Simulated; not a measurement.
# Ba4Cl8, PBE: a self-consistent calculation at fixed positions

Program: an electronic-structure code (development build), plane waves with its own PAW datasets. The cell is a known structure type with other elements put in, then strained and with its atoms displaced. It was generated, and needn't be a real material.

## Input

Lengths are in Å, energies in eV and positions fractional. Keys for the starting density, mixing and convergence are left out.

```yaml
crystal:
  lattice:
    - [7.937493, -0.086737, 0.04444]
    - [-0.051985, 4.750099, -0.037989]
    - [0.053304, -0.076029, 9.426953]
  atoms:
    - { symbol: Ba, position: [0.251515, 0.213329, 0.126022] }
    - { symbol: Ba, position: [0.255652, 0.771504, 0.638746] }
    - { symbol: Ba, position: [0.789187, 0.29709, 0.369753] }
    - { symbol: Ba, position: [0.738194, 0.7946, 0.868854] }
    - { symbol: Cl, position: [0.146084, 0.23986, 0.440935] }
    - { symbol: Cl, position: [0.341159, 0.64359, 0.886828] }
    - { symbol: Cl, position: [0.635115, 0.314897, 0.097355] }
    - { symbol: Cl, position: [0.849926, 0.771775, 0.590601] }
    - { symbol: Cl, position: [0.04051, 0.285169, 0.85363] }
    - { symbol: Cl, position: [0.49271, 0.801352, 0.327421] }
    - { symbol: Cl, position: [0.523253, 0.204461, 0.650519] }
    - { symbol: Cl, position: [0.943838, 0.732256, 0.179545] }
kpoints:
  mp_grid: { grid: [3, 4, 2], shift: [0.0, 0.0, 0.5] }
magnetization:
  spin_polarized: false
scf:
  occupations: { method: fermi_dirac }
  lower_state_search: "off"
hamiltonian:
  pseudopotentials: { kind: paw }
  xc: pbe
basis:
  ecutwfc: 420
```

## Result

- Free energy: -32462.9267 eV per cell, -2705.2439 eV per atom (its zero depends on the PAW datasets)
- Energy extrapolated to zero smearing: -32462.9267 eV per cell
- Valence electrons: 96
- k-points at the start of the run: 12
- Spin: not polarised

Electrons near each atom are the smooth valence density's integral over a sphere (radii in Å: Ba 1.40, Cl 1.28). The spheres may overlap, only waves up to 11 Å⁻¹ are summed, and the values aren't ionic charges.

| Atom | Electrons |
|---|---|
| Ba 1 | 7.30 |
| Ba 2 | 7.43 |
| Ba 3 | 7.36 |
| Ba 4 | 7.33 |
| Cl 5 | 6.27 |
| Cl 6 | 6.35 |
| Cl 7 | 6.27 |
| Cl 8 | 6.28 |
| Cl 9 | 6.23 |
| Cl 10 | 6.20 |
| Cl 11 | 6.23 |
| Cl 12 | 6.23 |

Long-wave Fourier components of the smooth valence density, as the integral over the cell of the density times exp(-iG·r), in electrons:

| h k l | d, Å | Re | Im |
|---|---|---|---|
| 0 0 1 | 9.426 | -1.06 | 0.96 |
| 1 0 0 | 7.936 | 0.39 | 0.54 |
| 1 0 1 | 6.104 | 2.67 | -1.48 |
| 1 0 -1 | 6.038 | -5.25 | 0.56 |
| 0 1 0 | 4.749 | -0.80 | -0.57 |
| 0 0 2 | 4.713 | -2.70 | -0.54 |
| 0 1 -1 | 4.268 | 3.92 | -1.38 |
| 0 1 1 | 4.214 | -13.6 | 0.02 |
| 1 -1 0 | 4.114 | 1.69 | 0.69 |
| 1 0 2 | 4.072 | -1.42 | 1.35 |
| 1 1 0 | 4.036 | -4.72 | -1.39 |
| 1 0 -2 | 4.033 | 5.44 | -3.68 |
| 2 0 0 | 3.968 | -7.75 | 1.51 |
| 1 -1 1 | 3.798 | 0.04 | 1.30 |

This state isn't known to be the ground state.
